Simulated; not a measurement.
# BeLa, r2SCAN +U with spin-orbit coupling: a self-consistent calculation at fixed positions

Program: an electronic-structure code (development build), plane waves with its own PAW datasets. The cell is a known structure type with other elements put in, at an estimated volume. It was generated, and needn't be a real material.

## Input

Lengths are in Å, energies in eV and positions fractional. Keys for the starting density, mixing and convergence are left out.

```yaml
crystal:
  lattice:
    - [3.449001, 0.0, 0.0]
    - [0.0, 3.449001, 0.0]
    - [0.0, 0.0, 3.449001]
  atoms:
    - { symbol: Be, position: [0.0, 0.0, 0.0] }
    - { symbol: La, position: [0.5, 0.5, 0.5] }
kpoints:
  mp_grid: { grid: [5, 5, 5], shift: [0.0, 0.0, 0.0] }
magnetization:
  noncollinear: true
  spin_orbit: true
scf:
  occupations: { method: fermi_dirac }
hamiltonian:
  pseudopotentials: { kind: paw_fr }
  xc: r2scan
  hubbard:
    projectors: all-electron-ortho-atomic
    sites: [{ species: La, l: f, u_eff: 4.65 }]
basis:
  ecutwfc: 500
```

## Result

- Free energy: -6343.2247 eV per cell, -3171.6123 eV per atom (its zero depends on the PAW datasets)
- Energy extrapolated to zero smearing: -6343.2101 eV per cell
- Valence electrons: 13
- k-points at the start of the run: 10
- Spin: spinor wavefunctions, with every site's spin moment under 0.01 μB

Electrons near each atom are the smooth valence density's integral over a sphere (radii in Å: Be 1.31, La 1.40). The spheres may overlap, only waves up to 11 Å⁻¹ are summed, and the values aren't ionic charges.

| Atom | Electrons |
|---|---|
| Be 1 | 1.69 |
| La 2 | 8.35 |

Eigenvalues of the Hubbard occupation matrices (spin and orbital together):

- La 2 4f: 0.00 0.00 0.01 0.01 0.01 0.01 0.01 0.01 0.01 0.01 0.01 0.01 0.01 0.01

Long-wave Fourier components of the smooth valence density, as its integral over the cell times exp(-iG·r), in electrons:

| h k l | d, Å | Re | Im |
|---|---|---|---|
| 0 0 1 | 3.449 | -4.12 | 0.00 |
| 0 1 0 | 3.449 | -4.12 | 0.00 |
| 1 0 0 | 3.449 | -4.12 | 0.00 |
| 0 1 1 | 2.439 | 2.75 | 0.00 |
| 0 1 -1 | 2.439 | 2.75 | 0.00 |
| 1 0 1 | 2.439 | 2.75 | 0.00 |
| 1 0 -1 | 2.439 | 2.75 | 0.00 |
| 1 1 0 | 2.439 | 2.75 | 0.00 |
| 1 -1 0 | 2.439 | 2.75 | 0.00 |
| 1 1 1 | 1.991 | -1.46 | 0.00 |
| 1 1 -1 | 1.991 | -1.46 | 0.00 |
| 1 -1 1 | 1.991 | -1.46 | 0.00 |
| 1 -1 -1 | 1.991 | -1.46 | 0.00 |
| 0 0 2 | 1.724 | 0.56 | 0.00 |

This state isn't known to be the ground state.
